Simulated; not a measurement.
# Co2Te4SnBrRh, r2SCAN: a self-consistent calculation at fixed positions

Program: an electronic-structure code (development build), plane waves with its own PAW datasets. The cell is a stack of two films. It was generated, and needn't be a real material.

## Input

Lengths are in Å, energies in eV and positions fractional. Keys for the starting density, mixing and convergence are left out.

```yaml
crystal:
  lattice:
    - [4.991663, -0.004724, 0.039282]
    - [-0.006115, 6.482214, 0.032826]
    - [0.054394, 0.035114, 6.817563]
  atoms:
    - { symbol: Co, position: [0.589542, 0.587894, 0.386108] }
    - { symbol: Co, position: [0.255751, 0.045739, 0.15935] }
    - { symbol: Te, position: [0.897976, 0.910904, 0.473828] }
    - { symbol: Te, position: [0.990807, 0.404422, 0.122496] }
    - { symbol: Te, position: [0.448545, 0.174776, 0.444897] }
    - { symbol: Te, position: [0.372569, 0.643147, 0.141897] }
    - { symbol: Sn, position: [0.334927, 0.573482, 0.774972] }
    - { symbol: Br, position: [0.952571, 0.78748, 0.775619] }
    - { symbol: Rh, position: [0.941328, 0.310802, 0.817666] }
kpoints:
  mp_grid: { grid: [4, 3, 3], shift: [0.5, 0.0, 0.5] }
magnetization:
  spin_polarized: false
scf:
  occupations: { method: fermi_dirac }
  lower_state_search: "off"
hamiltonian:
  pseudopotentials: { kind: paw }
  xc: r2scan
basis:
  ecutwfc: 500
```

## Result

- Free energy: -53477.7928 eV per cell, -5941.9770 eV per atom (its zero depends on the PAW datasets)
- Energy extrapolated to zero smearing: -53477.6711 eV per cell
- Valence electrons: 136
- k-points at the start of the run: 18
- Spin: not polarised

Electrons near each atom are the smooth valence density's integral over a sphere (radii in Å: Co 1.39, Te 1.40, Sn 1.40, Br 1.40, Rh 1.40). The spheres may overlap, only waves up to 11 Å⁻¹ are summed, and the values aren't ionic charges.

| Atom | Electrons |
|---|---|
| Co 1 | 17.05 |
| Co 2 | 16.51 |
| Te 3 | 14.31 |
| Te 4 | 14.61 |
| Te 5 | 14.15 |
| Te 6 | 14.84 |
| Sn 7 | 12.51 |
| Br 8 | 6.54 |
| Rh 9 | 16.48 |

Long-wave Fourier components of the smooth valence density, as its integral over the cell times exp(-iG·r), in electrons:

| h k l | d, Å | Re | Im |
|---|---|---|---|
| 0 0 1 | 6.817 | -2.42 | -19.9 |
| 0 1 0 | 6.482 | -15.6 | -1.47 |
| 1 0 0 | 4.991 | 0.92 | -15.0 |
| 0 1 1 | 4.721 | -10.2 | -14.6 |
| 0 1 -1 | 4.673 | -18.3 | 0.35 |
| 1 0 1 | 4.058 | 8.27 | -1.74 |
| 1 0 -1 | 3.997 | 28.2 | -39.3 |
| 1 -1 0 | 3.958 | 10.2 | 8.82 |
| 1 1 0 | 3.951 | 7.81 | -19.2 |
| 1 1 1 | 3.446 | -19.1 | -16.8 |
| 1 -1 1 | 3.433 | -43.9 | 6.32 |
| 1 -1 -1 | 3.414 | -10.8 | 27.3 |
| 0 0 2 | 3.408 | -7.59 | 3.64 |
| 1 1 -1 | 3.391 | 15.4 | -29.0 |

This state isn't known to be the ground state.
